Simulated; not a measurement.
# CrRb2F6, PBE +U: a self-consistent calculation at fixed positions

Program: an electronic-structure code (development build), plane waves with its own PAW datasets. The cell matches entry 1541454 of the Crystallography Open Database, at 0.967 times its volume per atom.

## Input

Lengths are in Å, energies in eV and positions fractional. Keys for the starting density, mixing and convergence are left out.

```yaml
crystal:
  lattice:
    - [0.0, 4.21390122, 4.21390122]
    - [4.21390122, 0.0, 4.21390122]
    - [4.21390122, 4.21390122, 0.0]
  atoms:
    - { symbol: Cr, position: [0.0, 0.0, 0.0] }
    - { symbol: Rb, position: [0.25, 0.25, 0.25] }
    - { symbol: Rb, position: [0.75, 0.75, 0.75] }
    - { symbol: F, position: [0.798, 0.202, 0.202] }
    - { symbol: F, position: [0.202, 0.798, 0.202] }
    - { symbol: F, position: [0.202, 0.798, 0.798] }
    - { symbol: F, position: [0.798, 0.202, 0.798] }
    - { symbol: F, position: [0.202, 0.202, 0.798] }
    - { symbol: F, position: [0.798, 0.798, 0.202] }
kpoints:
  mp_grid: { grid: [4, 4, 4], shift: [0.0, 0.0, 0.0] }
magnetization:
  spin_polarized: true
scf:
  occupations: { method: fermi_dirac }
hamiltonian:
  pseudopotentials: { kind: paw }
  xc: pbe
  hubbard:
    projectors: all-electron-ortho-atomic
    sites: [{ species: Cr, l: d, u_eff: 2.63 }]
total_charge: -2
basis:
  ecutwfc: 420
```

## Result

- Free energy: -14751.7628 eV per cell, -1639.0848 eV per atom (its zero depends on the PAW datasets)
- Energy extrapolated to zero smearing: -14751.7338 eV per cell
- Valence electrons: 76
- k-points at the start of the run: 8
- Spin: collinear
- Total spin moment of the cell: about 3.5 μB

Electrons near each atom are the smooth valence density's integral over a sphere (radii in Å: Cr 1.40, Rb 1.40, F 0.96). The spheres may overlap, only waves up to 11 Å⁻¹ are summed, and the values aren't ionic charges. The spin moments are the program's own, from other spheres that don't overlap.

| Atom | Electrons | Spin moment, μB |
|---|---|---|
| Cr 1 | 18.13 | 2.14 |
| Rb 2 | 7.53 | 0.02 |
| Rb 3 | 7.53 | 0.02 |
| F 4 | 6.86 | 0.03 |
| F 5 | 6.86 | 0.03 |
| F 6 | 6.86 | 0.03 |
| F 7 | 6.86 | 0.03 |
| F 8 | 6.86 | 0.03 |
| F 9 | 6.86 | 0.03 |

Eigenvalues of the Hubbard occupation matrices (spin up; spin down):

- Cr 1 3d: 0.33 0.33 0.97 0.97 0.97; 0.13 0.13 0.13 0.24 0.24

Long-wave Fourier components of the smooth valence density, as its integral over the cell times exp(-iG·r), in electrons:

| h k l | d, Å | Re | Im |
|---|---|---|---|
| 0 0 1 | 4.866 | 23.0 | 0.00 |
| 0 1 0 | 4.866 | 23.0 | 0.00 |
| 1 0 0 | 4.866 | 23.0 | 0.00 |
| 1 1 1 | 4.866 | 23.0 | 0.00 |
| 0 1 1 | 4.214 | 14.4 | 0.00 |
| 1 0 1 | 4.214 | 14.4 | 0.00 |
| 1 1 0 | 4.214 | 14.4 | 0.00 |
| 0 1 -1 | 2.980 | 10.5 | 0.00 |
| 1 0 -1 | 2.980 | 10.5 | 0.00 |
| 1 1 2 | 2.980 | 10.5 | 0.00 |
| 1 2 1 | 2.980 | 10.5 | 0.00 |
| 1 -1 0 | 2.980 | 10.5 | 0.00 |
| 2 1 1 | 2.980 | 10.5 | 0.00 |
| 0 1 2 | 2.541 | 6.40 | 0.00 |

This state isn't known to be the ground state.
